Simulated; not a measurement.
# Sb4Se4I4, a composed functional: a self-consistent calculation at fixed positions

Program: an electronic-structure code (development build), plane waves with its own PAW datasets. The cell is a slab in vacuum. It was generated, and needn't be a real material.

## Input

Lengths are in Å, energies in eV and positions fractional. Keys for the starting density, mixing and convergence are left out.

```yaml
crystal:
  lattice:
    - [4.216675, 0.0, 0.0]
    - [0.019997, -8.824196, 0.0]
    - [0.0, 0.0, 25.98764151]
  atoms:
    - { symbol: Sb, position: [0.315435, 0.133173, 0.65680965] }
    - { symbol: Sb, position: [0.780899, 0.377097, 0.44972949] }
    - { symbol: Sb, position: [0.276866, 0.657318, 0.34644299] }
    - { symbol: Sb, position: [0.831809, 0.875159, 0.55232682] }
    - { symbol: Se, position: [0.275703, 0.847415, 0.61943671] }
    - { symbol: Se, position: [0.813502, 0.675826, 0.41605968] }
    - { symbol: Se, position: [0.290326, 0.317695, 0.37660582] }
    - { symbol: Se, position: [0.79781, 0.186512, 0.57465377] }
    - { symbol: I, position: [0.284497, 0.52379, 0.51872563] }
    - { symbol: I, position: [0.714263, 0.004536, 0.32707855] }
    - { symbol: I, position: [0.220566, 0.030202, 0.48206348] }
    - { symbol: I, position: [0.795971, 0.513877, 0.67292145] }
kpoints:
  mp_grid: { grid: [4, 2, 1], shift: [0.0, 0.0, 0.0] }
magnetization:
  spin_polarized: false
scf:
  occupations: { method: gaussian, width: 0.0405 }
  lower_state_search: "off"
hamiltonian:
  pseudopotentials: { kind: paw }
  xc: { exchange: { slater: 0.22, b88: 0.78 }, correlation: lda }
efield:
  axis: 3
  dipole_correction: true
basis:
  ecutwfc: 420
```

## Result

- Free energy: -78180.3930 eV per cell, -6515.0328 eV per atom (its zero depends on the PAW datasets)
- Energy extrapolated to zero smearing: -78180.3905 eV per cell
- Valence electrons: 192
- k-points at the start of the run: 6
- Spin: not polarised

Electrons near each atom are the smooth valence density's integral over a sphere (radii in Å: Sb 1.40, Se 1.40, I 1.40). The spheres may overlap, only waves up to 11 Å⁻¹ are summed, and the values aren't ionic charges.

| Atom | Electrons |
|---|---|
| Sb 1 | 12.80 |
| Sb 2 | 12.87 |
| Sb 3 | 12.82 |
| Sb 4 | 12.97 |
| Se 5 | 15.00 |
| Se 6 | 14.89 |
| Se 7 | 14.81 |
| Se 8 | 14.77 |
| I 9 | 15.11 |
| I 10 | 15.02 |
| I 11 | 15.13 |
| I 12 | 15.01 |

Long-wave Fourier components of the smooth valence density, as its integral over the cell times exp(-iG·r), in electrons:

| h k l | d, Å | Re | Im |
|---|---|---|---|
| 0 0 1 | 25.988 | -145 | -0.67 |
| 0 0 2 | 12.994 | 44.0 | 0.79 |
| 0 1 0 | 8.824 | 2.93 | -0.16 |
| 0 0 3 | 8.662 | 30.6 | 0.24 |
| 0 1 1 | 8.356 | 2.66 | 5.34 |
| 0 1 -1 | 8.356 | -6.22 | -3.76 |
| 0 1 2 | 7.300 | -3.10 | -21.3 |
| 0 1 -2 | 7.300 | 1.89 | 16.9 |
| 0 0 4 | 6.497 | -36.4 | -2.50 |
| 0 1 3 | 6.182 | -2.47 | 38.2 |
| 0 1 -3 | 6.182 | 6.71 | -31.5 |
| 0 1 4 | 5.232 | 7.53 | -35.9 |
| 0 1 -4 | 5.232 | -10.9 | 28.7 |
| 0 0 5 | 5.197 | -1.43 | 5.00 |

This state isn't known to be the ground state.
